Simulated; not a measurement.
# LaN, r2SCAN +U: a self-consistent calculation at fixed positions

Program: an electronic-structure code (development build), plane waves with its own PAW datasets. The cell is a known structure type with other elements put in, at an estimated volume. It was generated, and needn't be a real material.

## Input

Lengths are in Å, energies in eV and positions fractional. Keys for the starting density, mixing and convergence are left out.

```yaml
crystal:
  lattice:
    - [0.0, 2.500719, 2.500719]
    - [2.500719, 0.0, 2.500719]
    - [2.500719, 2.500719, 0.0]
  atoms:
    - { symbol: La, position: [0.0, 0.0, 0.0] }
    - { symbol: "N", position: [0.5, 0.5, 0.5] }
kpoints:
  mp_grid: { grid: [6, 6, 6], shift: [0.0, 0.0, 0.0] }
magnetization:
  spin_polarized: false
scf:
  occupations: { method: fermi_dirac }
  lower_state_search: "off"
hamiltonian:
  pseudopotentials: { kind: paw }
  xc: r2scan
  hubbard:
    projectors: all-electron-ortho-atomic
    sites: [{ species: La, l: d, u_eff: 7.5 }]
basis:
  ecutwfc: 500
```

## Result

- Free energy: -6646.8053 eV per cell, -3323.4026 eV per atom (its zero depends on the PAW datasets)
- Energy extrapolated to zero smearing: -6646.8052 eV per cell
- Valence electrons: 16
- k-points at the start of the run: 16
- Spin: not polarised

Electrons near each atom are the smooth valence density's integral over a sphere (radii in Å: La 1.40, N 1.02). The spheres may overlap, only waves up to 11 Å⁻¹ are summed, and the values aren't ionic charges.

| Atom | Electrons |
|---|---|
| La 1 | 8.40 |
| N 2 | 5.09 |

Eigenvalues of the Hubbard occupation matrices (for one spin):

- La 1 5d: 0.09 0.09 0.09 0.24 0.24

Long-wave Fourier components of the smooth valence density, as its integral over the cell times exp(-iG·r), in electrons:

| h k l | d, Å | Re | Im |
|---|---|---|---|
| 0 0 1 | 2.888 | 0.25 | 0.00 |
| 0 1 0 | 2.888 | 0.25 | 0.00 |
| 1 0 0 | 2.888 | 0.25 | 0.00 |
| 1 1 1 | 2.888 | 0.25 | 0.00 |
| 0 1 1 | 2.501 | 6.02 | 0.00 |
| 1 0 1 | 2.501 | 6.02 | 0.00 |
| 1 1 0 | 2.501 | 6.02 | 0.00 |
| 1 2 1 | 1.768 | 2.37 | 0.00 |
| 2 1 1 | 1.768 | 2.37 | 0.00 |
| 0 1 -1 | 1.768 | 2.37 | 0.00 |
| 1 0 -1 | 1.768 | 2.37 | 0.00 |
| 1 1 2 | 1.768 | 2.37 | 0.00 |
| 1 -1 0 | 1.768 | 2.37 | 0.00 |
| 0 1 2 | 1.508 | -0.84 | 0.00 |

This state isn't known to be the ground state.
